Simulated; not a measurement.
# F6NaInCs2, PBEsol: a self-consistent calculation at fixed positions

Program: an electronic-structure code (development build), plane waves with its own PAW datasets. The cell is a known structure type with other elements put in, then strained and with its atoms displaced. It was generated, and needn't be a real material.

## Input

Lengths are in Å, energies in eV and positions fractional. Keys for the starting density, mixing and convergence are left out.

```yaml
crystal:
  lattice:
    - [0.047224, 4.633454, 4.630155]
    - [4.538062, 0.054135, 4.623244]
    - [4.653538, 4.742019, -0.06134]
  atoms:
    - { symbol: F, position: [0.79163, 0.236964, 0.210395] }
    - { symbol: F, position: [0.208755, 0.788593, 0.198547] }
    - { symbol: F, position: [0.206694, 0.787945, 0.79315] }
    - { symbol: F, position: [0.809667, 0.251079, 0.747748] }
    - { symbol: F, position: [0.213013, 0.206853, 0.809056] }
    - { symbol: F, position: [0.806323, 0.759661, 0.251462] }
    - { symbol: Na, position: [0.498646, 0.512841, 0.512861] }
    - { symbol: In, position: [0.995277, 0.00424, 0.981061] }
    - { symbol: Cs, position: [0.26533, 0.2689, 0.240273] }
    - { symbol: Cs, position: [0.745461, 0.75941, 0.750031] }
kpoints:
  mp_grid: { grid: [4, 4, 4], shift: [0.0, 0.5, 0.5] }
magnetization:
  spin_polarized: false
scf:
  occupations: { method: fermi_dirac }
  lower_state_search: "off"
hamiltonian:
  pseudopotentials: { kind: paw }
  xc: pbesol
basis:
  ecutwfc: 420
```

## Result

- Free energy: -22984.6479 eV per cell, -2298.4648 eV per atom (its zero depends on the PAW datasets)
- Energy extrapolated to zero smearing: -22984.6479 eV per cell
- Valence electrons: 82
- k-points at the start of the run: 32
- Spin: not polarised

Electrons near each atom are the smooth valence density's integral over a sphere (radii in Å: F 0.96, Na 1.40, In 1.40, Cs 1.40). The spheres may overlap, only waves up to 11 Å⁻¹ are summed, and the values aren't ionic charges.

| Atom | Electrons |
|---|---|
| F 1 | 6.67 |
| F 2 | 6.71 |
| F 3 | 6.78 |
| F 4 | 6.72 |
| F 5 | 6.72 |
| F 6 | 6.69 |
| Na 7 | 8.12 |
| In 8 | 12.34 |
| Cs 9 | 6.68 |
| Cs 10 | 6.68 |

Long-wave Fourier components of the smooth valence density, as its integral over the cell times exp(-iG·r), in electrons:

| h k l | d, Å | Re | Im |
|---|---|---|---|
| 0 0 1 | 5.456 | 10.8 | 1.63 |
| 1 1 1 | 5.361 | 13.6 | 1.51 |
| 1 0 0 | 5.288 | 13.3 | -0.17 |
| 0 1 0 | 5.276 | 8.03 | 0.23 |
| 1 0 1 | 4.658 | 20.3 | -3.64 |
| 1 1 0 | 4.657 | 20.3 | -2.96 |
| 0 1 1 | 4.570 | 20.4 | 0.83 |
| 1 1 2 | 3.321 | 12.0 | -4.52 |
| 0 1 -1 | 3.312 | 12.3 | -2.75 |
| 1 0 -1 | 3.285 | 12.8 | -4.65 |
| 2 1 1 | 3.275 | 14.5 | 1.07 |
| 1 2 1 | 3.238 | 11.2 | -1.43 |
| 1 -1 0 | 3.206 | 11.9 | -2.03 |
| 1 0 2 | 2.845 | -2.19 | 0.82 |

This state isn't known to be the ground state.
